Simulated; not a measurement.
# Rh3BTm, PBE: a self-consistent calculation at fixed positions

Program: an electronic-structure code (development build), plane waves with its own PAW datasets. The cell is disordered. It was generated, and needn't be a real material.

## Input

Lengths are in Å, energies in eV and positions fractional. Keys for the starting density, mixing and convergence are left out.

```yaml
crystal:
  lattice:
    - [3.585698, 0.506376, -0.359615]
    - [0.164118, 5.340778, -0.06604]
    - [-0.867426, 0.351935, 4.24882]
  atoms:
    - { symbol: Rh, position: [0.922448, 0.169329, 0.812373] }
    - { symbol: Rh, position: [0.788779, 0.723259, 0.037428] }
    - { symbol: Rh, position: [0.29926, 0.489624, 0.697477] }
    - { symbol: B, position: [0.717722, 0.437269, 0.378707] }
    - { symbol: Tm, position: [0.355456, 0.955069, 0.42158] }
kpoints:
  mp_grid: { grid: [5, 4, 4], shift: [0.5, 0.0, 0.0] }
magnetization:
  spin_polarized: false
scf:
  occupations: { method: fermi_dirac }
  lower_state_search: "off"
hamiltonian:
  pseudopotentials: { kind: paw }
  xc: pbe
basis:
  ecutwfc: 420
```

## Result

- Free energy: -32275.4524 eV per cell, -6455.0905 eV per atom (its zero depends on the PAW datasets)
- Energy extrapolated to zero smearing: -32275.2183 eV per cell
- Valence electrons: 77
- k-points at the start of the run: 42
- Spin: not polarised

Electrons near each atom are the smooth valence density's integral over a sphere (radii in Å: Rh 1.40, B 1.15, Tm 1.40). The spheres may overlap, only waves up to 11 Å⁻¹ are summed, and the values aren't ionic charges.

| Atom | Electrons |
|---|---|
| Rh 1 | 16.48 |
| Rh 2 | 16.35 |
| Rh 3 | 16.44 |
| B 4 | 2.66 |
| Tm 5 | 21.14 |

Long-wave Fourier components of the smooth valence density, as its integral over the cell times exp(-iG·r), in electrons:

| h k l | d, Å | Re | Im |
|---|---|---|---|
| 0 1 0 | 5.229 | 7.12 | 5.35 |
| 0 0 1 | 4.146 | -4.05 | 11.6 |
| 0 1 1 | 3.451 | 5.77 | -8.04 |
| 1 0 0 | 3.424 | -1.06 | -6.00 |
| 1 1 0 | 3.163 | -4.31 | -10.7 |
| 1 0 -1 | 3.137 | 13.7 | 16.0 |
| 0 1 -1 | 3.078 | -22.7 | 14.9 |
| 1 1 -1 | 2.806 | 8.38 | -6.20 |
| 1 -1 0 | 2.637 | 0.34 | 5.09 |
| 0 2 0 | 2.615 | 8.34 | -1.45 |
| 1 -1 -1 | 2.588 | 39.8 | -1.80 |
| 0 2 1 | 2.338 | -13.7 | -12.5 |
| 1 0 1 | 2.322 | 13.9 | 28.2 |
| 1 2 0 | 2.308 | -3.07 | -36.9 |

This state isn't known to be the ground state.
